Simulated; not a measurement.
# Ni3S3, PBE: a self-consistent calculation at fixed positions

Program: an electronic-structure code (development build), plane waves with its own PAW datasets. The cell is strained, with displaced atoms. It was generated, and needn't be a real material.

## Input

Lengths are in Å, energies in eV and positions fractional. Keys for the starting density, mixing and convergence are left out.

```yaml
crystal:
  lattice:
    - [-0.015664, 0.004314, 3.223126]
    - [-4.862042, 2.843188, 1.102086]
    - [0.017764, -5.64225, 1.066787]
  atoms:
    - { symbol: Ni, position: [0.985806, 0.270233, 0.015333] }
    - { symbol: Ni, position: [0.963928, 0.006314, 0.262269] }
    - { symbol: Ni, position: [0.268995, 0.753033, 0.75589] }
    - { symbol: S, position: [0.693255, 0.681999, 0.037334] }
    - { symbol: S, position: [0.715063, 0.009309, 0.660473] }
    - { symbol: S, position: [0.399111, 0.345527, 0.347594] }
kpoints:
  mp_grid: { grid: [6, 4, 4], shift: [0.5, 0.5, 0.5] }
magnetization:
  spin_polarized: false
scf:
  occupations: { method: methfessel_paxton, width: 0.0213 }
  lower_state_search: "off"
hamiltonian:
  pseudopotentials: { kind: paw }
  xc: pbe
basis:
  ecutwfc: 420
```

## Result

- Free energy: -20227.2145 eV per cell, -3371.2024 eV per atom (its zero depends on the PAW datasets)
- Energy extrapolated to zero smearing: -20227.2144 eV per cell
- Valence electrons: 72
- k-points at the start of the run: 48
- Spin: not polarised

Electrons near each atom are the smooth valence density's integral over a sphere (radii in Å: Ni 1.38, S 1.32). The spheres may overlap, only waves up to 11 Å⁻¹ are summed, and the values aren't ionic charges.

| Atom | Electrons |
|---|---|
| Ni 1 | 17.86 |
| Ni 2 | 18.09 |
| Ni 3 | 17.74 |
| S 4 | 5.44 |
| S 5 | 5.37 |
| S 6 | 5.46 |

Long-wave Fourier components of the smooth valence density, as its integral over the cell times exp(-iG·r), in electrons:

| h k l | d, Å | Re | Im |
|---|---|---|---|
| 0 1 -1 | 4.894 | 14.0 | 0.23 |
| 0 0 1 | 4.859 | 14.7 | -2.37 |
| 0 1 0 | 4.845 | 14.3 | -0.39 |
| 1 1 0 | 3.021 | 24.0 | -9.59 |
| 1 0 1 | 3.010 | 26.9 | -12.3 |
| 1 0 0 | 3.001 | 21.6 | -5.77 |
| 0 1 -2 | 2.822 | -15.4 | -22.4 |
| 0 2 -1 | 2.813 | -16.6 | 22.7 |
| 0 1 1 | 2.793 | -19.7 | -18.8 |
| 1 1 -1 | 2.567 | -4.52 | -16.3 |
| 1 1 1 | 2.564 | 0.53 | -15.7 |
| 1 -1 1 | 2.549 | -1.77 | -15.2 |
| 0 2 -2 | 2.447 | -11.4 | 0.26 |
| 0 0 2 | 2.430 | -11.9 | -0.26 |

This state isn't known to be the ground state.
